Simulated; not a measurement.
# Ho3SnS, PBE +U: a self-consistent calculation at fixed positions

Program: an electronic-structure code (development build), plane waves with its own PAW datasets. The cell is a known structure type with other elements put in, then strained and with its atoms displaced. It was generated, and needn't be a real material.

## Input

Lengths are in Å, energies in eV and positions fractional. Keys for the starting density, mixing and convergence are left out.

```yaml
crystal:
  lattice:
    - [5.129524, 0.024557, 0.01164]
    - [0.024557, 5.018602, 0.139303]
    - [0.01164, 0.139303, 4.971733]
  atoms:
    - { symbol: Ho, position: [0.504754, 0.015552, 0.985354], spin: 4.0 }
    - { symbol: Ho, position: [0.993047, 0.496247, 0.998816], spin: -4.0 }
    - { symbol: Ho, position: [0.999029, 0.008316, 0.494998], spin: 4.0 }
    - { symbol: Sn, position: [0.488229, 0.498699, 0.507307] }
    - { symbol: S, position: [0.002946, 0.00316, 0.010125] }
kpoints:
  mp_grid: { grid: [4, 4, 4], shift: [0.0, 0.0, 0.0] }
magnetization:
  spin_polarized: true
scf:
  occupations: { method: tetrahedron }
hamiltonian:
  pseudopotentials: { kind: paw }
  xc: pbe
  hubbard:
    projectors: all-electron-ortho-atomic
    sites: [{ species: Ho, l: f, u: 7.52, j: 0.45 }]
basis:
  ecutwfc: 420
```

## Result

- Free energy: -40888.1436 eV per cell, -8177.6287 eV per atom (its zero depends on the PAW datasets)
- Valence electrons: 83
- k-points at the start of the run: 36
- Spin: collinear
- Total spin moment of the cell: about 3.1 μB

Electrons near each atom are the smooth valence density's integral over a sphere (radii in Å: Ho 1.40, Sn 1.40, S 1.32). The spheres may overlap, only waves up to 11 Å⁻¹ are summed, and the values aren't ionic charges. The spin moments are the program's own, from other spheres that don't overlap.

| Atom | Electrons | Spin moment, μB |
|---|---|---|
| Ho 1 | 19.17 | 3.01 |
| Ho 2 | 18.91 | -4.02 |
| Ho 3 | 18.95 | 4.01 |
| Sn 4 | 12.18 | -0.01 |
| S 5 | 5.92 | -0.01 |

Long-wave Fourier components of the smooth valence density, as its integral over the cell times exp(-iG·r), in electrons:

| h k l | d, Å | Re | Im |
|---|---|---|---|
| 1 0 0 | 5.129 | 10.5 | 0.47 |
| 0 1 0 | 5.013 | 10.7 | -3.23 |
| 0 0 1 | 4.966 | 10.7 | 1.43 |
| 0 1 1 | 3.630 | -1.79 | -0.91 |
| 1 1 0 | 3.602 | -2.25 | 0.88 |
| 1 0 1 | 3.575 | -2.39 | -0.76 |
| 1 -1 0 | 3.568 | -2.39 | 0.17 |
| 1 0 -1 | 3.560 | -2.36 | 4.04 |
| 0 1 -1 | 3.433 | -2.09 | -1.18 |
| 1 1 1 | 2.977 | -45.6 | -0.88 |
| 1 -1 -1 | 2.949 | -45.3 | -0.90 |
| 1 1 -1 | 2.858 | -43.9 | 2.19 |
| 1 -1 1 | 2.849 | -44.0 | -3.91 |
| 2 0 0 | 2.565 | 44.8 | 1.42 |

A later search on this cell and these settings reached a lower state, so the state above isn't the ground state. An open f shell has many self-consistent states, and a run often ends in a higher one.
